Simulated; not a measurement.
# Rh8Sn4, PBE: a self-consistent calculation at fixed positions

Program: an electronic-structure code (development build), plane waves with its own PAW datasets. The cell matches entry 1522864 of the Crystallography Open Database, at 1.041 times its volume per atom.

## Input

Lengths are in Å, energies in eV and positions fractional. Keys for the starting density, mixing and convergence are left out.

```yaml
crystal:
  lattice:
    - [5.59410657, 0.0, 0.0]
    - [0.0, 4.27766736, 0.0]
    - [0.0, 0.0, 8.31920667]
  atoms:
    - { symbol: Rh, position: [0.04, 0.25, 0.21] }
    - { symbol: Rh, position: [0.46, 0.75, 0.71] }
    - { symbol: Rh, position: [0.54, 0.25, 0.29] }
    - { symbol: Rh, position: [0.96, 0.75, 0.79] }
    - { symbol: Rh, position: [0.17, 0.25, 0.57] }
    - { symbol: Rh, position: [0.33, 0.75, 0.07] }
    - { symbol: Rh, position: [0.67, 0.25, 0.93] }
    - { symbol: Rh, position: [0.83, 0.75, 0.43] }
    - { symbol: Sn, position: [0.71, 0.25, 0.61] }
    - { symbol: Sn, position: [0.79, 0.75, 0.11] }
    - { symbol: Sn, position: [0.21, 0.25, 0.89] }
    - { symbol: Sn, position: [0.29, 0.75, 0.39] }
kpoints:
  mp_grid: { grid: [3, 4, 2], shift: [0.5, 0.5, 0.5] }
magnetization:
  spin_polarized: true
scf:
  occupations: { method: cold, width: 0.0473 }
hamiltonian:
  pseudopotentials: { kind: paw }
  xc: pbe
basis:
  ecutwfc: 420
```

## Result

- Free energy: -75323.6720 eV per cell, -6276.9727 eV per atom (its zero depends on the PAW datasets)
- Energy extrapolated to zero smearing: -75323.6729 eV per cell
- Valence electrons: 192
- k-points at the start of the run: 4
- Spin: collinear
- Total spin moment of the cell: about 0.4 μB

Electrons near each atom are the smooth valence density's integral over a sphere (radii in Å: Rh 1.40, Sn 1.40). The spheres may overlap, only waves up to 11 Å⁻¹ are summed, and the values aren't ionic charges. The spin moments are the program's own, from other spheres that don't overlap.

| Atom | Electrons | Spin moment, μB |
|---|---|---|
| Rh 1 | 16.20 | 0.05 |
| Rh 2 | 16.20 | 0.05 |
| Rh 3 | 16.20 | 0.05 |
| Rh 4 | 16.20 | 0.05 |
| Rh 5 | 16.28 | 0.04 |
| Rh 6 | 16.28 | 0.04 |
| Rh 7 | 16.28 | 0.04 |
| Rh 8 | 16.28 | 0.04 |
| Sn 9 | 12.49 | 0.00 |
| Sn 10 | 12.49 | 0.00 |
| Sn 11 | 12.49 | 0.00 |
| Sn 12 | 12.49 | 0.00 |

Long-wave Fourier components of the smooth valence density, as its integral over the cell times exp(-iG·r), in electrons:

| h k l | d, Å | Re | Im |
|---|---|---|---|
| 1 0 1 | 4.642 | -2.58 | 0.00 |
| 1 0 -1 | 4.642 | -2.58 | 0.00 |
| 0 0 2 | 4.160 | -4.93 | 0.00 |
| 0 1 1 | 3.804 | -2.70 | 0.00 |
| 0 1 -1 | 3.804 | 2.70 | 0.00 |
| 1 0 2 | 3.338 | -3.34 | 0.00 |
| 1 0 -2 | 3.338 | 3.34 | 0.00 |
| 1 1 1 | 3.146 | 7.27 | 0.00 |
| 1 1 -1 | 3.146 | 7.27 | 0.00 |
| 1 -1 1 | 3.146 | -7.27 | 0.00 |
| 1 -1 -1 | 3.146 | -7.27 | 0.00 |
| 2 0 0 | 2.797 | -13.0 | 0.00 |
| 2 0 1 | 2.651 | 4.93 | 0.00 |
| 2 0 -1 | 2.651 | -4.93 | 0.00 |

This state isn't known to be the ground state.
